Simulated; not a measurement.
# Se2O8Sn2, PBE: a self-consistent calculation at fixed positions

Program: an electronic-structure code (development build), plane waves with its own PAW datasets. The cell is a known structure type with other elements put in, at an estimated volume. It was generated, and needn't be a real material.

## Input

Lengths are in Å, energies in eV and positions fractional. Keys for the starting density, mixing and convergence are left out.

```yaml
crystal:
  lattice:
    - [2.812461, 4.296386, 0.0]
    - [2.812461, -4.296386, 0.0]
    - [0.0, 0.0, -7.313361]
  atoms:
    - { symbol: Se, position: [0.35, 0.65, 0.75] }
    - { symbol: Se, position: [0.65, 0.35, 0.25] }
    - { symbol: O, position: [0.25, 0.75, 0.942] }
    - { symbol: O, position: [0.75, 0.25, 0.442] }
    - { symbol: O, position: [0.75, 0.25, 0.058] }
    - { symbol: O, position: [0.25, 0.75, 0.558] }
    - { symbol: Sn, position: [0.0, 0.0, 0.0] }
    - { symbol: Sn, position: [0.0, 0.0, 0.5] }
    - { symbol: O, position: [0.719, 0.781, 0.75] }
    - { symbol: O, position: [0.281, 0.219, 0.25] }
    - { symbol: O, position: [0.781, 0.719, 0.25] }
    - { symbol: O, position: [0.219, 0.281, 0.75] }
kpoints:
  mp_grid: { grid: [4, 4, 3], shift: [0.0, 0.0, 0.5] }
magnetization:
  spin_polarized: false
scf:
  occupations: { method: fermi_dirac }
  lower_state_search: "off"
hamiltonian:
  pseudopotentials: { kind: paw }
  xc: pbe
basis:
  ecutwfc: 420
```

## Result

- Free energy: -27514.3699 eV per cell, -2292.8642 eV per atom (its zero depends on the PAW datasets)
- Energy extrapolated to zero smearing: -27514.3502 eV per cell
- Valence electrons: 108
- k-points at the start of the run: 14
- Spin: not polarised

Electrons near each atom are the smooth valence density's integral over a sphere (radii in Å: Se 1.40, O 0.95, Sn 1.40). The spheres may overlap, only waves up to 11 Å⁻¹ are summed, and the values aren't ionic charges.

| Atom | Electrons |
|---|---|
| Se 1 | 17.64 |
| Se 2 | 17.64 |
| O 3 | 5.80 |
| O 4 | 5.80 |
| O 5 | 5.80 |
| O 6 | 5.80 |
| Sn 7 | 12.21 |
| Sn 8 | 12.21 |
| O 9 | 5.73 |
| O 10 | 5.73 |
| O 11 | 5.73 |
| O 12 | 5.73 |

Long-wave Fourier components of the smooth valence density, as its integral over the cell times exp(-iG·r), in electrons:

| h k l | d, Å | Re | Im |
|---|---|---|---|
| 0 1 0 | 4.706 | 6.09 | 0.00 |
| 1 0 0 | 4.706 | 6.09 | 0.00 |
| 1 -1 0 | 4.296 | 11.1 | 0.00 |
| 0 1 1 | 3.958 | -26.9 | 0.00 |
| 0 1 -1 | 3.958 | 26.9 | 0.00 |
| 1 0 1 | 3.958 | 26.9 | 0.00 |
| 1 0 -1 | 3.958 | -26.9 | 0.00 |
| 1 -1 1 | 3.704 | -29.9 | 0.00 |
| 1 -1 -1 | 3.704 | 29.9 | 0.00 |
| 0 0 2 | 3.657 | -9.73 | 0.00 |
| 0 1 2 | 2.888 | 27.9 | 0.00 |
| 0 1 -2 | 2.888 | 27.9 | 0.00 |
| 1 0 2 | 2.888 | 27.9 | 0.00 |
| 1 0 -2 | 2.888 | 27.9 | 0.00 |

This state isn't known to be the ground state.
